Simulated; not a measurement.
# WO6Sr2, r2SCAN: a self-consistent calculation at fixed positions

Program: an electronic-structure code (development build), plane waves with its own PAW datasets. The cell is a crystal's, with a point defect. It was generated, and needn't be a real material.

## Input

Lengths are in Å, energies in eV and positions fractional. Keys for the starting density, mixing and convergence are left out.

```yaml
crystal:
  lattice:
    - [-0.104027, 4.173375, 3.820876]
    - [3.98931, -0.071973, 3.788822]
    - [3.98755, 4.139561, -0.070213]
  atoms:
    - { symbol: W, position: [0.003975, 0.0003, 0.990515] }
    - { symbol: O, position: [0.708311, 0.275905, 0.284038] }
    - { symbol: O, position: [0.283116, 0.722409, 0.274494] }
    - { symbol: O, position: [0.26321, 0.741289, 0.731362] }
    - { symbol: O, position: [0.701964, 0.287008, 0.712042] }
    - { symbol: O, position: [0.268172, 0.265394, 0.739209] }
    - { symbol: O, position: [0.712886, 0.731134, 0.286656] }
    - { symbol: Sr, position: [0.255337, 0.232459, 0.251123] }
    - { symbol: Sr, position: [0.753962, 0.745245, 0.775234] }
kpoints:
  mp_grid: { grid: [4, 4, 4], shift: [0.0, 0.5, 0.5] }
magnetization:
  spin_polarized: false
scf:
  occupations: { method: fermi_dirac }
  lower_state_search: "off"
hamiltonian:
  pseudopotentials: { kind: paw }
  xc: r2scan
basis:
  ecutwfc: 500
```

## Result

- Free energy: -20916.3301 eV per cell, -2324.0367 eV per atom (its zero depends on the PAW datasets)
- Energy extrapolated to zero smearing: -20916.1904 eV per cell
- Valence electrons: 70
- k-points at the start of the run: 32
- Spin: not polarised

Electrons near each atom are the smooth valence density's integral over a sphere (radii in Å: W 1.40, O 0.95, Sr 1.40). The spheres may overlap, only waves up to 11 Å⁻¹ are summed, and the values aren't ionic charges.

| Atom | Electrons |
|---|---|
| W 1 | 12.06 |
| O 2 | 5.42 |
| O 3 | 5.43 |
| O 4 | 5.50 |
| O 5 | 5.39 |
| O 6 | 5.50 |
| O 7 | 5.44 |
| Sr 8 | 7.98 |
| Sr 9 | 7.98 |

Long-wave Fourier components of the smooth valence density, as its integral over the cell times exp(-iG·r), in electrons:

| h k l | d, Å | Re | Im |
|---|---|---|---|
| 1 0 0 | 4.702 | 3.65 | -0.70 |
| 0 0 1 | 4.656 | 5.64 | 0.65 |
| 0 1 0 | 4.648 | 6.14 | 0.16 |
| 1 1 1 | 4.543 | 3.33 | 0.24 |
| 1 0 1 | 4.191 | 8.40 | 1.14 |
| 0 1 1 | 4.038 | 7.69 | 1.11 |
| 1 1 0 | 3.839 | 7.62 | -0.87 |
| 1 -1 0 | 2.946 | 8.46 | -2.44 |
| 1 1 2 | 2.871 | 7.73 | -1.53 |
| 0 1 -1 | 2.845 | 7.68 | 0.66 |
| 1 0 -1 | 2.819 | 7.68 | -2.31 |
| 2 1 1 | 2.817 | 8.00 | -1.08 |
| 1 2 1 | 2.747 | 6.65 | 1.22 |
| 1 -1 1 | 2.516 | 9.10 | 0.65 |

This state isn't known to be the ground state.
